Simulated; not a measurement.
# Ho2MnN3, r2SCAN: a self-consistent calculation at fixed positions

Program: an electronic-structure code (development build), plane waves with its own PAW datasets. The cell is a slab in vacuum. It was generated, and needn't be a real material.

## Input

Lengths are in Å, energies in eV and positions fractional. Keys for the starting density, mixing and convergence are left out.

```yaml
crystal:
  lattice:
    - [3.658118, 0.0, 0.0]
    - [-1.785321, 6.35079, 0.0]
    - [0.0, 0.0, 13.814501]
  atoms:
    - { symbol: Ho, position: [0.667706, 0.346062, 0.107018] }
    - { symbol: Ho, position: [0.417479, 0.837459, 0.166884] }
    - { symbol: Mn, position: [0.024565, 0.00443, 0.016643] }
    - { symbol: "N", position: [0.502339, 0.007333, 0.016244] }
    - { symbol: "N", position: [0.84163, 0.725422, 0.049158] }
    - { symbol: "N", position: [0.258675, 0.486668, 0.2042] }
kpoints:
  mp_grid: { grid: [5, 3, 1], shift: [0.0, 0.0, 0.0] }
magnetization:
  spin_polarized: false
scf:
  occupations: { method: fermi_dirac }
  lower_state_search: standard
hamiltonian:
  pseudopotentials: { kind: paw }
  xc: r2scan
basis:
  ecutwfc: 500
```

## Result

- Free energy: -27713.7174 eV per cell, -4618.9529 eV per atom (its zero depends on the PAW datasets)
- Energy extrapolated to zero smearing: -27713.3494 eV per cell
- Valence electrons: 72
- k-points at the start of the run: 8
- Spin: not polarised

Electrons near each atom are the smooth valence density's integral over a sphere (radii in Å: Ho 1.40, Mn 1.40, N 1.02). The spheres may overlap, only waves up to 11 Å⁻¹ are summed, and the values aren't ionic charges.

| Atom | Electrons |
|---|---|
| Ho 1 | 18.88 |
| Ho 2 | 19.00 |
| Mn 3 | 15.57 |
| N 4 | 4.95 |
| N 5 | 4.67 |
| N 6 | 4.60 |

Long-wave Fourier components of the smooth valence density, as its integral over the cell times exp(-iG·r), in electrons:

| h k l | d, Å | Re | Im |
|---|---|---|---|
| 0 0 1 | 13.815 | 51.8 | -38.6 |
| 0 0 2 | 6.907 | 12.7 | -43.9 |
| 0 1 0 | 6.351 | 11.7 | 4.20 |
| 0 1 1 | 5.770 | 17.5 | 1.14 |
| 0 1 -1 | 5.770 | 7.70 | -1.46 |
| 0 1 2 | 4.675 | 14.5 | -6.10 |
| 0 1 -2 | 4.675 | 12.4 | -7.78 |
| 0 0 3 | 4.605 | -9.03 | -21.2 |
| 0 1 3 | 3.728 | 4.74 | -4.87 |
| 0 1 -3 | 3.728 | 21.5 | -6.23 |
| 1 0 0 | 3.522 | -11.2 | 3.07 |
| 1 -1 0 | 3.509 | -8.80 | -6.39 |
| 0 0 4 | 3.454 | -4.58 | 0.17 |
| 1 0 1 | 3.413 | -4.41 | 20.8 |

This state isn't known to be the ground state.
